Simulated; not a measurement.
# F6Br2, PBE: a self-consistent calculation at fixed positions

Program: an electronic-structure code (development build), plane waves with its own PAW datasets. The cell is strained, with displaced atoms. It was generated, and needn't be a real material.

## Input

Lengths are in Å, energies in eV and positions fractional. Keys for the starting density, mixing and convergence are left out.

```yaml
crystal:
  lattice:
    - [2.720126, 3.739813, -0.004381]
    - [2.726794, -3.744664, 0.001597]
    - [0.00347, 0.00542, -6.787211]
  atoms:
    - { symbol: F, position: [0.132538, 0.905008, 0.023752] }
    - { symbol: F, position: [0.843534, 0.086715, 0.530227] }
    - { symbol: F, position: [0.550061, 0.410422, 0.777123] }
    - { symbol: F, position: [0.437715, 0.560977, 0.2779] }
    - { symbol: F, position: [0.25161, 0.743234, 0.686565] }
    - { symbol: F, position: [0.750509, 0.223742, 0.198991] }
    - { symbol: Br, position: [0.339617, 0.669258, 0.935578] }
    - { symbol: Br, position: [0.65518, 0.348616, 0.416213] }
kpoints:
  mp_grid: { grid: [4, 4, 3], shift: [0.0, 0.0, 0.0] }
magnetization:
  spin_polarized: false
scf:
  occupations: { method: methfessel_paxton, width: 0.0836 }
  lower_state_search: "off"
hamiltonian:
  pseudopotentials: { kind: paw }
  xc: pbe
basis:
  ecutwfc: 420
```

## Result

- Free energy: -10406.6507 eV per cell, -1300.8313 eV per atom (its zero depends on the PAW datasets)
- Energy extrapolated to zero smearing: -10406.6507 eV per cell
- Valence electrons: 56
- k-points at the start of the run: 26
- Spin: not polarised

Electrons near each atom are the smooth valence density's integral over a sphere (radii in Å: F 0.96, Br 1.40). The spheres may overlap, only waves up to 11 Å⁻¹ are summed, and the values aren't ionic charges.

| Atom | Electrons |
|---|---|
| F 1 | 6.68 |
| F 2 | 6.65 |
| F 3 | 6.61 |
| F 4 | 6.68 |
| F 5 | 6.64 |
| F 6 | 6.73 |
| Br 7 | 6.62 |
| Br 8 | 6.97 |

Long-wave Fourier components of the smooth valence density, as its integral over the cell times exp(-iG·r), in electrons:

| h k l | d, Å | Re | Im |
|---|---|---|---|
| 0 0 1 | 6.787 | -0.23 | -0.40 |
| 0 1 0 | 4.408 | -4.27 | -0.47 |
| 1 0 0 | 4.400 | -8.66 | 0.09 |
| 1 -1 0 | 3.742 | -5.40 | 0.75 |
| 0 1 -1 | 3.697 | 7.59 | 6.60 |
| 0 1 1 | 3.696 | -6.58 | 6.36 |
| 1 0 1 | 3.695 | 8.60 | -9.45 |
| 1 0 -1 | 3.689 | -7.22 | -9.45 |
| 0 0 2 | 3.394 | -4.76 | -2.34 |
| 1 -1 1 | 3.279 | 4.95 | -7.85 |
| 1 -1 -1 | 3.275 | -4.04 | -6.98 |
| 1 1 0 | 2.724 | 33.4 | 3.12 |
| 1 0 2 | 2.690 | 13.2 | -7.24 |
| 0 1 -2 | 2.689 | 13.7 | 9.91 |

This state isn't known to be the ground state.
